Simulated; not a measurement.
# Sb4Pd2Ce2, PBE: a self-consistent calculation at fixed positions

Program: an electronic-structure code (development build), plane waves with its own PAW datasets. The cell is a known structure type with other elements put in, then strained and with its atoms displaced. It was generated, and needn't be a real material.

## Input

Lengths are in Å, energies in eV and positions fractional. Keys for the starting density, mixing and convergence are left out.

```yaml
crystal:
  lattice:
    - [4.518578, 0.001037, 0.002087]
    - [0.001037, 4.512298, 0.001172]
    - [0.004561, 0.002561, 9.873691]
  atoms:
    - { symbol: Sb, position: [0.74854, 0.22515, 0.482721] }
    - { symbol: Sb, position: [0.308125, 0.768889, 0.48587] }
    - { symbol: Pd, position: [0.773712, 0.170391, 0.035799] }
    - { symbol: Pd, position: [0.342883, 0.763979, 0.989946] }
    - { symbol: Ce, position: [0.263307, 0.26799, 0.238601] }
    - { symbol: Ce, position: [0.718386, 0.752789, 0.784652] }
    - { symbol: Sb, position: [0.216293, 0.247378, 0.647702] }
    - { symbol: Sb, position: [0.782067, 0.72337, 0.344472] }
kpoints:
  mp_grid: { grid: [4, 4, 2], shift: [0.5, 0.5, 0.5] }
magnetization:
  spin_polarized: false
scf:
  occupations: { method: fermi_dirac }
  lower_state_search: "off"
hamiltonian:
  pseudopotentials: { kind: paw }
  xc: pbe
basis:
  ecutwfc: 420
```

## Result

- Free energy: -53031.5170 eV per cell, -6628.9396 eV per atom (its zero depends on the PAW datasets)
- Energy extrapolated to zero smearing: -53031.2467 eV per cell
- Valence electrons: 120
- k-points at the start of the run: 16
- Spin: not polarised

Electrons near each atom are the smooth valence density's integral over a sphere (radii in Å: Sb 1.40, Pd 1.40, Ce 1.40). The spheres may overlap, only waves up to 11 Å⁻¹ are summed, and the values aren't ionic charges.

| Atom | Electrons |
|---|---|
| Sb 1 | 13.51 |
| Sb 2 | 13.50 |
| Pd 3 | 17.09 |
| Pd 4 | 17.14 |
| Ce 5 | 9.36 |
| Ce 6 | 9.32 |
| Sb 7 | 13.31 |
| Sb 8 | 13.51 |

Long-wave Fourier components of the smooth valence density, as its integral over the cell times exp(-iG·r), in electrons:

| h k l | d, Å | Re | Im |
|---|---|---|---|
| 0 0 1 | 9.874 | -7.27 | -6.18 |
| 0 0 2 | 4.937 | 29.1 | 1.89 |
| 1 0 0 | 4.519 | -7.54 | 2.89 |
| 0 1 0 | 4.512 | 9.06 | 1.60 |
| 1 0 1 | 4.110 | 3.64 | 1.26 |
| 1 0 -1 | 4.107 | -13.0 | 3.94 |
| 0 1 1 | 4.105 | 6.14 | 4.27 |
| 0 1 -1 | 4.103 | 5.38 | 2.58 |
| 1 0 2 | 3.335 | -23.0 | -1.88 |
| 1 0 -2 | 3.332 | 5.64 | 3.87 |
| 0 1 2 | 3.332 | -16.8 | -1.31 |
| 0 1 -2 | 3.330 | 37.1 | 5.67 |
| 0 0 3 | 3.291 | 17.9 | -8.68 |
| 1 1 0 | 3.194 | 10.1 | -7.96 |

This state isn't known to be the ground state.
